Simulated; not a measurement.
# OsK2Br6, LDA +U: a self-consistent calculation at fixed positions

Program: an electronic-structure code (development build), plane waves with its own PAW datasets. The cell is a known structure type with other elements put in, at an estimated volume. It was generated, and needn't be a real material.

## Input

Lengths are in Å, energies in eV and positions fractional. Keys for the starting density, mixing and convergence are left out.

```yaml
crystal:
  lattice:
    - [0.0, 5.24910542, 5.24910542]
    - [5.24910542, 0.0, 5.24910542]
    - [5.24910542, 5.24910542, 0.0]
  atoms:
    - { symbol: Os, position: [0.0, 0.0, 0.0], spin: 4.0 }
    - { symbol: K, position: [0.25, 0.25, 0.25] }
    - { symbol: K, position: [0.75, 0.75, 0.75] }
    - { symbol: Br, position: [0.762987153, 0.237012847, 0.237012847] }
    - { symbol: Br, position: [0.237012847, 0.762987153, 0.762987153] }
    - { symbol: Br, position: [0.237012847, 0.762987153, 0.237012847] }
    - { symbol: Br, position: [0.762987153, 0.237012847, 0.762987153] }
    - { symbol: Br, position: [0.237012847, 0.237012847, 0.762987153] }
    - { symbol: Br, position: [0.762987153, 0.762987153, 0.237012847] }
kpoints:
  mp_grid: { grid: [3, 3, 3], shift: [0.0, 0.0, 0.0] }
magnetization:
  spin_polarized: true
scf:
  occupations: { method: fermi_dirac, width: 0.0243 }
hamiltonian:
  pseudopotentials: { kind: paw }
  xc: lda
  hubbard:
    projectors: all-electron-ortho-atomic
    sites: [{ species: Os, l: d, u_eff: 2.2 }]
basis:
  ecutwfc: 420
```

## Result

- Free energy: -30279.7102 eV per cell, -3364.4122 eV per atom (its zero depends on the PAW datasets)
- Energy extrapolated to zero smearing: -30279.7102 eV per cell
- Valence electrons: 76
- k-points at the start of the run: 14 (the crystal's symmetry wasn't imposed)
- Spin: collinear
- Total spin moment of the cell: about 2.0 μB

Electrons near each atom are the smooth valence density's integral over a sphere (radii in Å: Os 1.40, K 1.40, Br 1.40). The spheres may overlap, only waves up to 11 Å⁻¹ are summed, and the values aren't ionic charges. The spin moments are the program's own, from other spheres that don't overlap.

| Atom | Electrons | Spin moment, μB |
|---|---|---|
| Os 1 | 14.75 | 1.24 |
| K 2 | 7.77 | 0.01 |
| K 3 | 7.77 | 0.01 |
| Br 4 | 6.09 | 0.04 |
| Br 5 | 6.09 | 0.04 |
| Br 6 | 6.09 | 0.04 |
| Br 7 | 6.09 | 0.04 |
| Br 8 | 6.09 | 0.04 |
| Br 9 | 6.09 | 0.04 |

Eigenvalues of the Hubbard occupation matrices (spin up; spin down):

- Os 1 5d: 0.54 0.54 0.99 0.99 0.99; 0.30 0.30 0.49 0.49 0.97

Long-wave Fourier components of the smooth valence density, as its integral over the cell times exp(-iG·r), in electrons:

| h k l | d, Å | Re | Im |
|---|---|---|---|
| 0 0 1 | 6.061 | 16.4 | 0.00 |
| 0 1 0 | 6.061 | 16.4 | 0.00 |
| 1 0 0 | 6.061 | 16.4 | 0.00 |
| 1 1 1 | 6.061 | 16.4 | 0.00 |
| 0 1 1 | 5.249 | 9.46 | 0.00 |
| 1 0 1 | 5.249 | 9.46 | 0.00 |
| 1 1 0 | 5.249 | 9.46 | 0.00 |
| 0 1 -1 | 3.712 | 14.7 | 0.00 |
| 1 0 -1 | 3.712 | 14.8 | 0.00 |
| 1 1 2 | 3.712 | 14.8 | 0.00 |
| 1 2 1 | 3.712 | 14.7 | 0.00 |
| 1 -1 0 | 3.712 | 14.7 | 0.00 |
| 2 1 1 | 3.712 | 14.8 | 0.00 |
| 0 1 2 | 3.165 | 8.99 | 0.00 |

This state isn't known to be the ground state.
